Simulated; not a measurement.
# MoCl6K2, PBEsol: a self-consistent calculation at fixed positions

Program: an electronic-structure code (development build), plane waves with its own PAW datasets. The cell is a slab in vacuum. It was generated, and needn't be a real material.

## Input

Lengths are in Å, energies in eV and positions fractional. Keys for the starting density, mixing and convergence are left out.

```yaml
crystal:
  lattice:
    - [7.196905, 0.0, 0.0]
    - [-3.622235, -6.227183, 0.0]
    - [0.0, 0.0, 19.93229953]
  atoms:
    - { symbol: Mo, position: [0.826668, 0.152928, 0.49877062] }
    - { symbol: Cl, position: [0.975847, 0.982642, 0.57272867] }
    - { symbol: Cl, position: [0.981319, 0.451466, 0.57091495] }
    - { symbol: Cl, position: [0.672258, 0.322362, 0.4349451] }
    - { symbol: Cl, position: [0.675169, 0.855361, 0.43372439] }
    - { symbol: Cl, position: [0.141303, 0.31374, 0.43124163] }
    - { symbol: Cl, position: [0.513506, 0.987742, 0.57245518] }
    - { symbol: K, position: [0.488916, 0.468449, 0.57355648] }
    - { symbol: K, position: [0.158623, 0.8185, 0.42644352] }
kpoints:
  mp_grid: { grid: [3, 3, 1], shift: [0.0, 0.0, 0.0] }
magnetization:
  spin_polarized: false
scf:
  occupations: { method: fermi_dirac }
  lower_state_search: "off"
hamiltonian:
  pseudopotentials: { kind: paw }
  xc: pbesol
efield:
  axis: 3
  dipole_correction: true
basis:
  ecutwfc: 420
```

## Result

- Free energy: -14305.8595 eV per cell, -1589.5399 eV per atom (its zero depends on the PAW datasets)
- Energy extrapolated to zero smearing: -14305.6915 eV per cell
- Valence electrons: 74
- k-points at the start of the run: 5
- Spin: not polarised

Electrons near each atom are the smooth valence density's integral over a sphere (radii in Å: Mo 1.40, Cl 1.28, K 1.40). The spheres may overlap, only waves up to 11 Å⁻¹ are summed, and the values aren't ionic charges.

| Atom | Electrons |
|---|---|
| Mo 1 | 12.64 |
| Cl 2 | 6.18 |
| Cl 3 | 6.22 |
| Cl 4 | 6.21 |
| Cl 5 | 6.27 |
| Cl 6 | 6.22 |
| Cl 7 | 6.19 |
| K 8 | 7.76 |
| K 9 | 7.76 |

Long-wave Fourier components of the smooth valence density, as its integral over the cell times exp(-iG·r), in electrons:

| h k l | d, Å | Re | Im |
|---|---|---|---|
| 0 0 1 | 19.932 | -67.1 | 0.56 |
| 0 0 2 | 9.966 | 48.7 | -0.71 |
| 0 0 3 | 6.644 | -24.5 | 0.26 |
| 1 -1 0 | 6.242 | -6.10 | 11.6 |
| 0 1 0 | 6.227 | 7.61 | -11.4 |
| 1 0 0 | 6.221 | 6.32 | 11.9 |
| 1 -1 1 | 5.956 | 5.19 | -9.61 |
| 1 -1 -1 | 5.956 | 6.72 | -13.0 |
| 0 1 1 | 5.944 | -6.13 | 9.90 |
| 0 1 -1 | 5.944 | -8.55 | 12.3 |
| 1 0 1 | 5.939 | -7.09 | -13.5 |
| 1 0 -1 | 5.939 | -5.07 | -9.86 |
| 1 -1 2 | 5.290 | -4.25 | 7.61 |
| 1 -1 -2 | 5.290 | -6.87 | 13.5 |

This state isn't known to be the ground state.
